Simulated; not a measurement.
# Yb2Pt6, PBE +U: a self-consistent calculation at fixed positions

Program: an electronic-structure code (development build), plane waves with its own PAW datasets. The cell matches entry 1537896 of the Crystallography Open Database, at 1.013 times its volume per atom.

## Input

Lengths are in Å, energies in eV and positions fractional. Keys for the starting density, mixing and convergence are left out.

```yaml
crystal:
  lattice:
    - [4.04899474, 4.04899474, 0.0]
    - [4.04899474, -4.04899474, 0.0]
    - [0.0, 0.0, 4.04899474]
  atoms:
    - { symbol: Yb, position: [0.0, 0.0, 0.0], spin: 1.0 }
    - { symbol: Yb, position: [0.5, 0.5, 0.0], spin: -1.0 }
    - { symbol: Pt, position: [0.25, 0.75, 0.5], spin: 0.0 }
    - { symbol: Pt, position: [0.75, 0.25, 0.5], spin: 0.0 }
    - { symbol: Pt, position: [0.25, 0.25, 0.5], spin: 0.0 }
    - { symbol: Pt, position: [0.75, 0.75, 0.5], spin: 0.0 }
    - { symbol: Pt, position: [0.0, 0.5, 0.0], spin: 0.0 }
    - { symbol: Pt, position: [0.5, 0.0, 0.0], spin: 0.0 }
kpoints:
  mp_grid: { grid: [3, 3, 5], shift: [0.0, 0.0, 0.0] }
magnetization:
  spin_polarized: true
scf:
  occupations: { method: tetrahedron }
hamiltonian:
  pseudopotentials: { kind: paw }
  xc: pbe
  hubbard:
    projectors: all-electron-ortho-atomic
    sites: [{ species: Yb, l: f, u: 3.95, j: 0.56 }]
basis:
  ecutwfc: 420
```

## Result

- Free energy: -102733.1456 eV per cell, -12841.6432 eV per atom (its zero depends on the PAW datasets)
- Valence electrons: 156
- k-points at the start of the run: 23 (the crystal's symmetry wasn't imposed)
- Spin: collinear
- Total spin moment of the cell: about 0.0 μB

Electrons near each atom are the smooth valence density's integral over a sphere (radii in Å: Yb 1.40, Pt 1.40). The spheres may overlap, only waves up to 11 Å⁻¹ are summed, and the values aren't ionic charges. The spin moments are the program's own, from other spheres that don't overlap.

| Atom | Electrons | Spin moment, μB |
|---|---|---|
| Yb 1 | 22.33 | 0.68 |
| Yb 2 | 22.33 | -0.68 |
| Pt 3 | 17.04 | 0.01 |
| Pt 4 | 17.04 | 0.01 |
| Pt 5 | 17.04 | -0.01 |
| Pt 6 | 17.04 | -0.01 |
| Pt 7 | 17.04 | 0.00 |
| Pt 8 | 17.04 | 0.00 |

Long-wave Fourier components of the smooth valence density, as its integral over the cell times exp(-iG·r), in electrons:

| h k l | d, Å | Re | Im |
|---|---|---|---|
| 0 0 1 | 4.049 | 11.1 | 0.00 |
| 1 1 0 | 4.049 | 11.1 | 0.00 |
| 1 -1 0 | 4.049 | 11.1 | 0.00 |
| 0 2 0 | 2.863 | 11.0 | 0.00 |
| 1 1 1 | 2.863 | 11.0 | 0.00 |
| 1 1 -1 | 2.863 | 11.0 | 0.00 |
| 1 -1 1 | 2.863 | 11.0 | 0.00 |
| 1 -1 -1 | 2.863 | 11.0 | 0.00 |
| 2 0 0 | 2.863 | 11.0 | 0.00 |
| 0 2 1 | 2.338 | 76.0 | 0.00 |
| 0 2 -1 | 2.338 | 76.0 | 0.00 |
| 2 0 1 | 2.338 | 76.0 | 0.00 |
| 2 0 -1 | 2.338 | 76.0 | 0.00 |
| 0 0 2 | 2.025 | 62.9 | 0.00 |

This state isn't known to be the ground state.
